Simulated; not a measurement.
# ReO6Y2Cu, PBE: a self-consistent calculation at fixed positions

Program: an electronic-structure code (development build), plane waves with its own PAW datasets. The cell is a known structure type with other elements put in, at an estimated volume. It was generated, and needn't be a real material.

## Input

Lengths are in Å, energies in eV and positions fractional. Keys for the starting density, mixing and convergence are left out.

```yaml
crystal:
  lattice:
    - [0.0, 5.45889, 0.0]
    - [5.45889, 0.0, 0.0]
    - [2.729445, 2.729445, -3.916828]
  atoms:
    - { symbol: Re, position: [0.5, 0.5, 0.0] }
    - { symbol: O, position: [0.257, 0.257, 0.486] }
    - { symbol: O, position: [0.743, 0.743, 0.514] }
    - { symbol: O, position: [0.2238, 0.2934, 0.0] }
    - { symbol: O, position: [0.2934, 0.7762, 0.0] }
    - { symbol: O, position: [0.7762, 0.7066, 0.0] }
    - { symbol: O, position: [0.7066, 0.2238, 0.0] }
    - { symbol: "Y", position: [0.75, 0.25, 0.5] }
    - { symbol: "Y", position: [0.25, 0.75, 0.5] }
    - { symbol: Cu, position: [0.0, 0.0, 0.0] }
kpoints:
  mp_grid: { grid: [4, 4, 5], shift: [0.0, 0.0, 0.0] }
magnetization:
  spin_polarized: false
scf:
  occupations: { method: fermi_dirac }
  lower_state_search: "off"
hamiltonian:
  pseudopotentials: { kind: paw }
  xc: pbe
total_charge: 1
basis:
  ecutwfc: 420
```

## Result

- Free energy: -28613.6016 eV per cell, -2861.3602 eV per atom (its zero depends on the PAW datasets)
- Energy extrapolated to zero smearing: -28613.4714 eV per cell
- Valence electrons: 91
- k-points at the start of the run: 42
- Spin: not polarised

Electrons near each atom are the smooth valence density's integral over a sphere (radii in Å: Re 1.40, O 0.95, Y 1.40, Cu 1.40). The spheres may overlap, only waves up to 11 Å⁻¹ are summed, and the values aren't ionic charges.

| Atom | Electrons |
|---|---|
| Re 1 | 15.07 |
| O 2 | 5.74 |
| O 3 | 5.74 |
| O 4 | 5.75 |
| O 5 | 5.75 |
| O 6 | 5.75 |
| O 7 | 5.75 |
| Y 8 | 8.51 |
| Y 9 | 8.51 |
| Cu 10 | 19.20 |

Long-wave Fourier components of the smooth valence density, as its integral over the cell times exp(-iG·r), in electrons:

| h k l | d, Å | Re | Im |
|---|---|---|---|
| 0 1 0 | 4.479 | 4.08 | 0.00 |
| 0 1 1 | 4.479 | 4.08 | 0.00 |
| 1 0 0 | 4.479 | 4.08 | 0.00 |
| 1 0 1 | 4.479 | 4.08 | 0.00 |
| 0 0 1 | 3.917 | 23.1 | 0.00 |
| 1 1 1 | 3.860 | 22.0 | 0.00 |
| 1 -1 0 | 3.860 | 22.0 | 0.00 |
| 1 1 0 | 2.749 | 21.4 | 0.00 |
| 1 1 2 | 2.749 | 21.4 | 0.00 |
| 1 -1 1 | 2.749 | 21.4 | 0.00 |
| 1 -1 -1 | 2.749 | 21.4 | 0.00 |
| 0 2 1 | 2.729 | 23.7 | 0.00 |
| 2 0 1 | 2.729 | 23.7 | 0.00 |
| 0 1 2 | 2.356 | 7.04 | 0.00 |

This state isn't known to be the ground state.
